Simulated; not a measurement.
# Co2HfGa, r2SCAN: a self-consistent calculation at fixed positions

Program: an electronic-structure code (development build), plane waves with its own PAW datasets. The cell is a known structure type with other elements put in, then strained and with its atoms displaced. It was generated, and needn't be a real material.

## Input

Lengths are in Å, energies in eV and positions fractional. Keys for the starting density, mixing and convergence are left out.

```yaml
crystal:
  lattice:
    - [0.011825, 3.055203, 3.044148]
    - [3.056939, 0.008578, 3.047396]
    - [3.052248, 3.053758, 0.01327]
  atoms:
    - { symbol: Co, position: [0.254172, 0.232355, 0.255873] }
    - { symbol: Co, position: [0.737895, 0.73399, 0.794315] }
    - { symbol: Hf, position: [0.015186, 0.986714, 0.015745] }
    - { symbol: Ga, position: [0.505038, 0.474716, 0.495973] }
kpoints:
  mp_grid: { grid: [5, 5, 5], shift: [0.5, 0.5, 0.0] }
magnetization:
  spin_polarized: false
scf:
  occupations: { method: fermi_dirac }
  lower_state_search: "off"
hamiltonian:
  pseudopotentials: { kind: paw }
  xc: r2scan
basis:
  ecutwfc: 500
```

## Result

- Free energy: -29787.6730 eV per cell, -7446.9183 eV per atom (its zero depends on the PAW datasets)
- Energy extrapolated to zero smearing: -29787.6138 eV per cell
- Valence electrons: 73
- k-points at the start of the run: 63
- Spin: not polarised

Electrons near each atom are the smooth valence density's integral over a sphere (radii in Å: Co 1.39, Hf 1.40, Ga 1.40). The spheres may overlap, only waves up to 11 Å⁻¹ are summed, and the values aren't ionic charges.

| Atom | Electrons |
|---|---|
| Co 1 | 16.84 |
| Co 2 | 16.84 |
| Hf 3 | 24.22 |
| Ga 4 | 12.31 |

Long-wave Fourier components of the smooth valence density, as the integral over the cell of the density times exp(-iG·r), in electrons:

| h k l | d, Å | Re | Im |
|---|---|---|---|
| 1 1 1 | 3.530 | 7.22 | -3.58 |
| 0 1 0 | 3.517 | 9.45 | 0.05 |
| 1 0 0 | 3.512 | 7.76 | -1.55 |
| 0 0 1 | 3.510 | 12.4 | -2.66 |
| 1 0 1 | 3.050 | 1.20 | -0.08 |
| 0 1 1 | 3.049 | 1.33 | 2.74 |
| 1 1 0 | 3.039 | 1.41 | -2.38 |
| 1 1 2 | 2.159 | 39.7 | -5.12 |
| 1 2 1 | 2.158 | 40.4 | 3.48 |
| 2 1 1 | 2.156 | 40.5 | -1.84 |
| 1 -1 0 | 2.154 | 40.3 | -5.36 |
| 0 1 -1 | 2.149 | 39.6 | 8.61 |
| 1 0 -1 | 2.147 | 40.0 | 3.27 |
| 1 2 2 | 1.842 | 8.29 | -3.80 |

This state isn't known to be the ground state. Spin polarisation was switched off, and a magnetic state may lie much lower.
